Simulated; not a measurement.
# Cr, PBE: a self-consistent calculation at fixed positions

Program: an electronic-structure code (development build), plane waves with its own PAW datasets. The cell is a known structure type with other elements put in, then strained and with its atoms displaced. It was generated, and needn't be a real material.

## Input

Lengths are in Å, energies in eV and positions fractional. Keys for the starting density, mixing and convergence are left out.

```yaml
crystal:
  lattice:
    - [-1.627056, 1.595374, 1.297392]
    - [1.614272, -1.59815, 1.285236]
    - [1.632413, 1.603506, -1.300763]
  atoms:
    - { symbol: Cr, position: [0.049299, 0.106084, 0.998123] }
kpoints:
  mp_grid: { grid: [9, 9, 8], shift: [0.0, 0.0, 0.5] }
magnetization:
  spin_polarized: false
scf:
  occupations: { method: fermi_dirac }
  lower_state_search: "off"
hamiltonian:
  pseudopotentials: { kind: paw }
  xc: pbe
basis:
  ecutwfc: 420
```

## Result

- Free energy: -3377.3228 eV per cell, -3377.3228 eV per atom (its zero depends on the PAW datasets)
- Energy extrapolated to zero smearing: -3377.3027 eV per cell
- Valence electrons: 14
- k-points at the start of the run: 324
- Spin: not polarised

Electrons near each atom are the smooth valence density's integral over a sphere (radii in Å: Cr 1.40). The spheres may overlap, only waves up to 11 Å⁻¹ are summed, and the values aren't ionic charges.

| Atom | Electrons |
|---|---|
| Cr 1 | 13.57 |

Long-wave Fourier components of the smooth valence density, as its integral over the cell times exp(-iG·r), in electrons:

| h k l | d, Å | Re | Im |
|---|---|---|---|
| 0 0 1 | 2.282 | 7.50 | 0.09 |
| 1 -1 0 | 2.275 | 7.00 | 2.61 |
| 1 0 -1 | 2.031 | 6.28 | -2.09 |
| 0 1 0 | 2.012 | 5.15 | -4.05 |
| 0 1 -1 | 2.011 | 5.10 | -4.11 |
| 1 0 0 | 2.007 | 6.22 | -1.99 |
| 1 -1 -1 | 1.623 | 4.74 | 1.70 |
| 1 -1 1 | 1.599 | 4.60 | 1.78 |
| 1 1 -1 | 1.291 | 1.84 | -2.79 |
| 1 0 -2 | 1.269 | 3.07 | -1.06 |
| 2 -1 -1 | 1.266 | 3.23 | 0.11 |
| 0 1 1 | 1.259 | 2.53 | -1.94 |
| 0 1 -2 | 1.259 | 2.46 | -2.03 |
| 1 -2 0 | 1.257 | 1.66 | 2.72 |

This state isn't known to be the ground state.
